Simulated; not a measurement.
# B11P12, PBE: a self-consistent calculation at fixed positions

Program: an electronic-structure code (development build), plane waves with its own PAW datasets. The cell is a crystal's, with a point defect. It was generated, and needn't be a real material.

## Input

Lengths are in Å, energies in eV and positions fractional. Keys for the starting density, mixing and convergence are left out.

```yaml
crystal:
  lattice:
    - [0.0, 4.51779396, 4.51779396]
    - [4.51779396, 0.0, 4.51779396]
    - [6.77669094, 6.77669094, 0.0]
  atoms:
    - { symbol: B, position: [0.0, 0.0, 0.333333333] }
    - { symbol: B, position: [0.0, 0.0, 0.666666667] }
    - { symbol: B, position: [0.0, 0.5, 0.0] }
    - { symbol: B, position: [0.0, 0.5, 0.333333333] }
    - { symbol: B, position: [0.0, 0.5, 0.666666667] }
    - { symbol: B, position: [0.5, 0.0, 0.0] }
    - { symbol: B, position: [0.5, 0.0, 0.333333333] }
    - { symbol: B, position: [0.5, 0.0, 0.666666667] }
    - { symbol: B, position: [0.5, 0.5, 0.0] }
    - { symbol: B, position: [0.5, 0.5, 0.333333333] }
    - { symbol: B, position: [0.5, 0.5, 0.666666667] }
    - { symbol: P, position: [0.125, 0.125, 0.083333333], spin: 0.75 }
    - { symbol: P, position: [0.125, 0.125, 0.416666667] }
    - { symbol: P, position: [0.125, 0.125, 0.75], spin: 0.75 }
    - { symbol: P, position: [0.125, 0.625, 0.083333333], spin: 0.75 }
    - { symbol: P, position: [0.125, 0.625, 0.416666667] }
    - { symbol: P, position: [0.125, 0.625, 0.75] }
    - { symbol: P, position: [0.625, 0.125, 0.083333333], spin: 0.75 }
    - { symbol: P, position: [0.625, 0.125, 0.416666667] }
    - { symbol: P, position: [0.625, 0.125, 0.75] }
    - { symbol: P, position: [0.625, 0.625, 0.083333333] }
    - { symbol: P, position: [0.625, 0.625, 0.416666667] }
    - { symbol: P, position: [0.625, 0.625, 0.75] }
kpoints:
  mp_grid: { grid: [4, 4, 3], shift: [0.5, 0.5, 0.0] }
magnetization:
  spin_polarized: true
scf:
  occupations: { method: fermi_dirac }
hamiltonian:
  pseudopotentials: { kind: paw }
  xc: pbe
basis:
  ecutwfc: 420
```

## Result

- Free energy: -10790.0549 eV per cell, -469.1328 eV per atom (its zero depends on the PAW datasets)
- Energy extrapolated to zero smearing: -10789.9988 eV per cell
- Valence electrons: 93
- k-points at the start of the run: 16
- Spin: collinear, with every site's spin moment under 0.01 μB

Electrons near each atom are the smooth valence density's integral over a sphere (radii in Å: B 1.15, P 1.39). The spheres may overlap, only waves up to 11 Å⁻¹ are summed, and the values aren't ionic charges.

| Atom | Electrons |
|---|---|
| B 1 | 3.32 |
| B 2 | 3.32 |
| B 3 | 3.30 |
| B 4 | 3.32 |
| B 5 | 3.32 |
| B 6 | 3.30 |
| B 7 | 3.32 |
| B 8 | 3.32 |
| B 9 | 3.30 |
| B 10 | 3.33 |
| B 11 | 3.33 |
| P 12 | 4.88 |
| P 13 | 5.21 |
| P 14 | 4.94 |
| P 15 | 4.89 |
| P 16 | 5.22 |
| P 17 | 5.23 |
| P 18 | 4.89 |
| P 19 | 5.22 |
| P 20 | 5.23 |
| P 21 | 5.22 |
| P 22 | 5.23 |
| P 23 | 5.23 |

Long-wave Fourier components of the smooth valence density, as its integral over the cell times exp(-iG·r), in electrons:

| h k l | d, Å | Re | Im |
|---|---|---|---|
| 0 0 1 | 7.825 | -2.64 | 0.03 |
| 1 1 1 | 5.533 | -2.33 | 0.02 |
| 0 1 0 | 5.217 | -2.27 | -0.04 |
| 1 0 0 | 5.217 | -2.27 | -0.04 |
| 0 1 1 | 5.217 | -2.29 | 0.02 |
| 1 0 1 | 5.217 | -2.29 | 0.02 |
| 1 1 0 | 4.518 | -2.13 | -0.02 |
| 1 1 2 | 4.518 | -2.10 | 0.05 |
| 0 0 2 | 3.913 | -1.97 | -0.02 |
| 0 1 2 | 3.796 | -1.89 | 0.03 |
| 0 1 -1 | 3.796 | -1.83 | -0.03 |
| 1 0 2 | 3.796 | -1.89 | 0.03 |
| 1 0 -1 | 3.796 | -1.83 | -0.03 |
| 1 1 3 | 3.195 | -1.48 | 0.02 |

This state isn't known to be the ground state.
